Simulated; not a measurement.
# AgLa, r2SCAN: a self-consistent calculation at fixed positions

Program: an electronic-structure code (development build), plane waves with its own PAW datasets. The cell is a known structure type with other elements put in, then strained and with its atoms displaced. It was generated, and needn't be a real material.

## Input

Lengths are in Å, energies in eV and positions fractional. Keys for the starting density, mixing and convergence are left out.

```yaml
crystal:
  lattice:
    - [3.818754, -0.000971, 0.002854]
    - [-0.000971, 3.8155, 0.000279]
    - [0.002854, 0.000279, 3.815855]
  atoms:
    - { symbol: Ag, position: [0.012463, 0.00491, 0.992218] }
    - { symbol: La, position: [0.516569, 0.513482, 0.491131] }
kpoints:
  mp_grid: { grid: [5, 5, 5], shift: [0.0, 0.0, 0.0] }
magnetization:
  spin_polarized: false
scf:
  occupations: { method: fermi_dirac, width: 0.0108 }
  lower_state_search: "off"
hamiltonian:
  pseudopotentials: { kind: paw }
  xc: r2scan
basis:
  ecutwfc: 500
```

## Result

- Free energy: -13869.1327 eV per cell, -6934.5664 eV per atom (its zero depends on the PAW datasets)
- Energy extrapolated to zero smearing: -13869.1320 eV per cell
- Valence electrons: 30
- k-points at the start of the run: 63
- Spin: not polarised

Electrons near each atom are the smooth valence density's integral over a sphere (radii in Å: Ag 1.40, La 1.40). The spheres may overlap, only waves up to 11 Å⁻¹ are summed, and the values aren't ionic charges.

| Atom | Electrons |
|---|---|
| Ag 1 | 18.12 |
| La 2 | 8.14 |

Long-wave Fourier components of the smooth valence density, as its integral over the cell times exp(-iG·r), in electrons:

| h k l | d, Å | Re | Im |
|---|---|---|---|
| 1 0 0 | 3.819 | 9.12 | -0.57 |
| 0 0 1 | 3.816 | 9.12 | 0.41 |
| 0 1 0 | 3.816 | 9.15 | 0.02 |
| 1 0 1 | 2.701 | 14.8 | -0.50 |
| 1 -1 0 | 2.700 | 14.8 | -0.61 |
| 1 1 0 | 2.698 | 14.7 | -1.87 |
| 0 1 1 | 2.698 | 14.8 | 0.12 |
| 0 1 -1 | 2.698 | 14.7 | -1.37 |
| 1 0 -1 | 2.697 | 14.7 | -1.98 |
| 1 -1 1 | 2.205 | 7.25 | -0.06 |
| 1 1 1 | 2.204 | 7.25 | -0.28 |
| 1 -1 -1 | 2.203 | 7.21 | -0.74 |
| 1 1 -1 | 2.202 | 7.19 | -0.96 |
| 2 0 0 | 1.909 | 8.78 | -1.44 |

This state isn't known to be the ground state.
